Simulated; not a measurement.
# PCo2, a composed functional: a self-consistent calculation at fixed positions

Program: an electronic-structure code (development build), plane waves with its own PAW datasets. The cell is a known structure type with other elements put in, at an estimated volume. It was generated, and needn't be a real material.

## Input

Lengths are in Å, energies in eV and positions fractional. Keys for the starting density, mixing and convergence are left out.

```yaml
crystal:
  lattice:
    - [0.0, 2.630304, 2.630304]
    - [2.630304, 0.0, 2.630304]
    - [2.630304, 2.630304, 0.0]
  atoms:
    - { symbol: P, position: [0.0, 0.0, 0.0] }
    - { symbol: Co, position: [0.25, 0.25, 0.25] }
    - { symbol: Co, position: [0.75, 0.75, 0.75] }
kpoints:
  mp_grid: { grid: [6, 6, 6], shift: [0.0, 0.0, 0.0] }
magnetization:
  spin_polarized: false
scf:
  occupations: { method: fermi_dirac }
  lower_state_search: "off"
hamiltonian:
  pseudopotentials: { kind: paw }
  xc: { exchange: r2scan, correlation: pbe }
basis:
  ecutwfc: 500
```

## Result

- Free energy: -11022.2405 eV per cell, -3674.0802 eV per atom (its zero depends on the PAW datasets)
- Energy extrapolated to zero smearing: -11022.2120 eV per cell
- Valence electrons: 39
- k-points at the start of the run: 16
- Spin: not polarised

Electrons near each atom are the smooth valence density's integral over a sphere (radii in Å: P 1.39, Co 1.39). The spheres may overlap, only waves up to 11 Å⁻¹ are summed, and the values aren't ionic charges.

| Atom | Electrons |
|---|---|
| P 1 | 5.31 |
| Co 2 | 17.25 |
| Co 3 | 17.25 |

Long-wave Fourier components of the smooth valence density, as the integral over the cell of the density times exp(-iG·r), in electrons:

| h k l | d, Å | Re | Im |
|---|---|---|---|
| 0 0 1 | 3.037 | 1.80 | 0.00 |
| 0 1 0 | 3.037 | 1.80 | 0.00 |
| 1 0 0 | 3.037 | 1.80 | 0.00 |
| 1 1 1 | 3.037 | 1.80 | 0.00 |
| 0 1 1 | 2.630 | -22.2 | 0.00 |
| 1 0 1 | 2.630 | -22.2 | 0.00 |
| 1 1 0 | 2.630 | -22.2 | 0.00 |
| 0 1 -1 | 1.860 | 18.0 | 0.00 |
| 1 0 -1 | 1.860 | 18.0 | 0.00 |
| 1 1 2 | 1.860 | 18.0 | 0.00 |
| 1 2 1 | 1.860 | 18.0 | 0.00 |
| 1 -1 0 | 1.860 | 18.0 | 0.00 |
| 2 1 1 | 1.860 | 18.0 | 0.00 |
| 0 1 2 | 1.586 | -0.25 | 0.00 |

This state isn't known to be the ground state. Spin polarisation was switched off, and a magnetic state may lie much lower.
